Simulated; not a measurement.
# K3Ag2As2, r2SCAN: a self-consistent calculation at fixed positions

Program: an electronic-structure code (development build), plane waves with its own PAW datasets. The cell is a crystal's, with a point defect. It was generated, and needn't be a real material.

## Input

Lengths are in Å, energies in eV and positions fractional. Keys for the starting density, mixing and convergence are left out.

```yaml
crystal:
  lattice:
    - [2.827475, 5.070546, -0.066872]
    - [-2.869028, 5.094537, 0.016344]
    - [-2.954046, 1.671513, 6.946388]
  atoms:
    - { symbol: K, position: [0.485321, 0.966874, 0.50134] }
    - { symbol: Ag, position: [0.475361, 0.533032, 0.982592] }
    - { symbol: Ag, position: [0.987592, 0.550436, 0.958346] }
    - { symbol: K, position: [0.02359, 0.837363, 0.271921] }
    - { symbol: K, position: [0.909989, 0.195477, 0.700038] }
    - { symbol: As, position: [0.74191, 0.505349, 0.26219] }
    - { symbol: As, position: [0.236917, 0.537809, 0.741707] }
kpoints:
  mp_grid: { grid: [4, 4, 3], shift: [0.0, 0.5, 0.0] }
magnetization:
  spin_polarized: false
scf:
  occupations: { method: fermi_dirac }
  lower_state_search: "off"
hamiltonian:
  pseudopotentials: { kind: paw }
  xc: r2scan
basis:
  ecutwfc: 500
```

## Result

- Free energy: -29565.8500 eV per cell, -4223.6929 eV per atom (its zero depends on the PAW datasets)
- Energy extrapolated to zero smearing: -29565.7937 eV per cell
- Valence electrons: 95
- k-points at the start of the run: 24
- Spin: not polarised

Electrons near each atom are the smooth valence density's integral over a sphere (radii in Å: K 1.40, Ag 1.40, As 1.40). The spheres may overlap, only waves up to 11 Å⁻¹ are summed, and the values aren't ionic charges.

| Atom | Electrons |
|---|---|
| K 1 | 7.82 |
| Ag 2 | 18.26 |
| Ag 3 | 18.26 |
| K 4 | 7.87 |
| K 5 | 7.89 |
| As 6 | 14.02 |
| As 7 | 14.43 |

Long-wave Fourier components of the smooth valence density, as its integral over the cell times exp(-iG·r), in electrons:

| h k l | d, Å | Re | Im |
|---|---|---|---|
| 0 0 1 | 6.911 | 21.2 | 6.17 |
| 1 1 0 | 4.948 | 5.97 | 1.80 |
| 0 1 1 | 4.871 | -28.9 | 1.11 |
| 1 0 0 | 4.782 | 6.28 | 0.84 |
| 1 1 1 | 4.545 | -12.0 | 5.80 |
| 1 0 -1 | 4.520 | -16.9 | -4.67 |
| 0 1 0 | 4.458 | -42.5 | 12.2 |
| 1 1 -1 | 3.647 | 19.6 | 4.89 |
| 0 1 2 | 3.631 | -9.13 | -6.27 |
| 1 0 1 | 3.527 | 21.4 | 0.82 |
| 0 0 2 | 3.455 | -0.82 | 8.62 |
| 1 0 -2 | 3.227 | -14.8 | -5.61 |
| 1 1 2 | 3.197 | -13.5 | -5.90 |
| 0 1 -1 | 3.157 | -35.0 | 11.6 |

This state isn't known to be the ground state.
